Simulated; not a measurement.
# La2Al8Co2, r2SCAN: a self-consistent calculation at fixed positions

Program: an electronic-structure code (development build), plane waves with its own PAW datasets. The cell is strained, with displaced atoms. It was generated, and needn't be a real material.

## Input

Lengths are in Å, energies in eV and positions fractional. Keys for the starting density, mixing and convergence are left out.

```yaml
crystal:
  lattice:
    - [7.493448, -0.071829, 0.035512]
    - [-0.038074, 3.979561, 0.037644]
    - [0.032385, 0.064766, 6.870122]
  atoms:
    - { symbol: La, position: [0.254529, 0.997171, 0.391163] }
    - { symbol: La, position: [0.751987, 0.001303, 0.617161] }
    - { symbol: Al, position: [0.99532, 0.010166, 0.993406] }
    - { symbol: Al, position: [0.495674, 0.999669, 0.003275] }
    - { symbol: Al, position: [0.248501, 0.497385, 0.022968] }
    - { symbol: Al, position: [0.746369, 0.506998, 0.9773] }
    - { symbol: Co, position: [0.253222, 0.997986, 0.818932] }
    - { symbol: Co, position: [0.756967, 0.992746, 0.187805] }
    - { symbol: Al, position: [0.054799, 0.502415, 0.711457] }
    - { symbol: Al, position: [0.442005, 0.50168, 0.706993] }
    - { symbol: Al, position: [0.562664, 0.496707, 0.296739] }
    - { symbol: Al, position: [0.932912, 0.503849, 0.293334] }
kpoints:
  mp_grid: { grid: [3, 5, 3], shift: [0.0, 0.0, 0.0] }
magnetization:
  spin_polarized: false
scf:
  occupations: { method: methfessel_paxton, width: 0.1281 }
  lower_state_search: "off"
hamiltonian:
  pseudopotentials: { kind: paw }
  xc: r2scan
basis:
  ecutwfc: 500
```

## Result

- Free energy: -27121.1925 eV per cell, -2260.0994 eV per atom (its zero depends on the PAW datasets)
- Energy extrapolated to zero smearing: -27121.1928 eV per cell
- Valence electrons: 80
- k-points at the start of the run: 23
- Spin: not polarised

Electrons near each atom are the smooth valence density's integral over a sphere (radii in Å: La 1.40, Al 1.40, Co 1.39). The spheres may overlap, only waves up to 11 Å⁻¹ are summed, and the values aren't ionic charges.

| Atom | Electrons |
|---|---|
| La 1 | 8.30 |
| La 2 | 8.33 |
| Al 3 | 2.55 |
| Al 4 | 2.49 |
| Al 5 | 2.44 |
| Al 6 | 2.46 |
| Co 7 | 17.22 |
| Co 8 | 17.21 |
| Al 9 | 2.26 |
| Al 10 | 2.26 |
| Al 11 | 2.26 |
| Al 12 | 2.27 |

Long-wave Fourier components of the smooth valence density, as the integral over the cell of the density times exp(-iG·r), in electrons:

| h k l | d, Å | Re | Im |
|---|---|---|---|
| 1 0 0 | 7.492 | 0.20 | 0.24 |
| 0 0 1 | 6.869 | 5.95 | 0.15 |
| 1 0 1 | 5.088 | 20.5 | -1.01 |
| 1 0 -1 | 5.039 | -20.0 | 0.15 |
| 0 1 0 | 3.978 | 35.6 | 0.89 |
| 2 0 0 | 3.746 | -36.1 | 2.41 |
| 1 -1 0 | 3.542 | 0.63 | -0.10 |
| 1 1 0 | 3.486 | -0.12 | -0.10 |
| 0 1 1 | 3.471 | 4.76 | 0.23 |
| 0 0 2 | 3.434 | -16.6 | 0.82 |
| 0 1 -1 | 3.415 | 3.86 | 0.24 |
| 2 0 1 | 3.302 | -3.49 | 0.54 |
| 2 0 -1 | 3.275 | -4.93 | 0.27 |
| 1 -1 -1 | 3.164 | -17.1 | 1.02 |

This state isn't known to be the ground state. Spin polarisation was switched off, and a magnetic state may lie much lower.
